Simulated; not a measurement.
# Al4Pt2Si2Ru4Bi2Ga2, BLYP: a self-consistent calculation at fixed positions

Program: an electronic-structure code (development build), plane waves with its own PAW datasets. The cell is a stack of two films. It was generated, and needn't be a real material.

## Input

Lengths are in Å, energies in eV and positions fractional. Keys for the starting density, mixing and convergence are left out.

```yaml
crystal:
  lattice:
    - [4.320444, 0.075699, 0.015526]
    - [2.094664, -3.73919, -0.046038]
    - [0.057124, 0.22857, 16.42507]
  atoms:
    - { symbol: Al, position: [0.770715, 0.054652, 0.417097] }
    - { symbol: Al, position: [0.096857, 0.397594, 0.191823] }
    - { symbol: Al, position: [0.769012, 0.066993, 0.115159] }
    - { symbol: Al, position: [0.126018, 0.354053, 0.345611] }
    - { symbol: Pt, position: [0.769357, 0.040629, 0.267432] }
    - { symbol: Pt, position: [0.127939, 0.351483, 0.038869] }
    - { symbol: Si, position: [0.427953, 0.706627, 0.266454] }
    - { symbol: Si, position: [0.425554, 0.709428, 0.043383] }
    - { symbol: Ru, position: [0.127208, 0.962597, 0.563867] }
    - { symbol: Ru, position: [0.452456, 0.304561, 0.823903] }
    - { symbol: Ru, position: [0.7854, 0.641029, 0.693485] }
    - { symbol: Ru, position: [0.105563, 0.963061, 0.956456] }
    - { symbol: Bi, position: [0.436945, 0.305246, 0.635772] }
    - { symbol: Bi, position: [0.766257, 0.638239, 0.88628] }
    - { symbol: Ga, position: [0.759145, 0.662386, 0.493232] }
    - { symbol: Ga, position: [0.09823, 0.002474, 0.761874] }
kpoints:
  mp_grid: { grid: [5, 5, 2], shift: [0.5, 0.0, 0.0] }
magnetization:
  spin_polarized: false
scf:
  occupations: { method: fermi_dirac, width: 0.0982 }
  lower_state_search: "off"
hamiltonian:
  pseudopotentials: { kind: paw }
  xc: blyp
basis:
  ecutwfc: 420
```

## Result

- Free energy: -84538.3239 eV per cell, -5283.6452 eV per atom (its zero depends on the PAW datasets)
- Energy extrapolated to zero smearing: -84538.1824 eV per cell
- Valence electrons: 176
- k-points at the start of the run: 26
- Spin: not polarised

Electrons near each atom are the smooth valence density's integral over a sphere (radii in Å: Al 1.40, Pt 1.40, Si 1.40, Ru 1.40, Bi 1.40, Ga 1.40). The spheres may overlap, only waves up to 11 Å⁻¹ are summed, and the values aren't ionic charges.

| Atom | Electrons |
|---|---|
| Al 1 | 2.40 |
| Al 2 | 2.35 |
| Al 3 | 2.26 |
| Al 4 | 2.23 |
| Pt 5 | 17.37 |
| Pt 6 | 17.66 |
| Si 7 | 3.54 |
| Si 8 | 4.61 |
| Ru 9 | 15.12 |
| Ru 10 | 15.22 |
| Ru 11 | 15.18 |
| Ru 12 | 16.10 |
| Bi 13 | 13.11 |
| Bi 14 | 13.16 |
| Ga 15 | 12.24 |
| Ga 16 | 12.14 |

Long-wave Fourier components of the smooth valence density, as its integral over the cell times exp(-iG·r), in electrons:

| h k l | d, Å | Re | Im |
|---|---|---|---|
| 0 0 1 | 16.420 | 9.39 | 37.0 |
| 0 0 2 | 8.210 | -0.03 | -2.83 |
| 0 0 3 | 5.473 | 10.6 | 19.7 |
| 0 0 4 | 4.105 | 24.2 | -15.1 |
| 1 0 0 | 3.806 | 18.8 | 5.27 |
| 0 1 0 | 3.774 | 10.9 | -2.14 |
| 1 0 1 | 3.724 | 19.0 | -19.5 |
| 0 1 -1 | 3.701 | -1.30 | -4.07 |
| 1 1 0 | 3.693 | -5.54 | -1.88 |
| 1 0 -1 | 3.692 | -0.82 | -13.5 |
| 0 1 1 | 3.656 | -7.47 | -21.6 |
| 1 1 -1 | 3.610 | -13.6 | -0.74 |
| 1 1 1 | 3.597 | 8.03 | -3.48 |
| 1 0 2 | 3.479 | 4.87 | -22.6 |

This state isn't known to be the ground state.
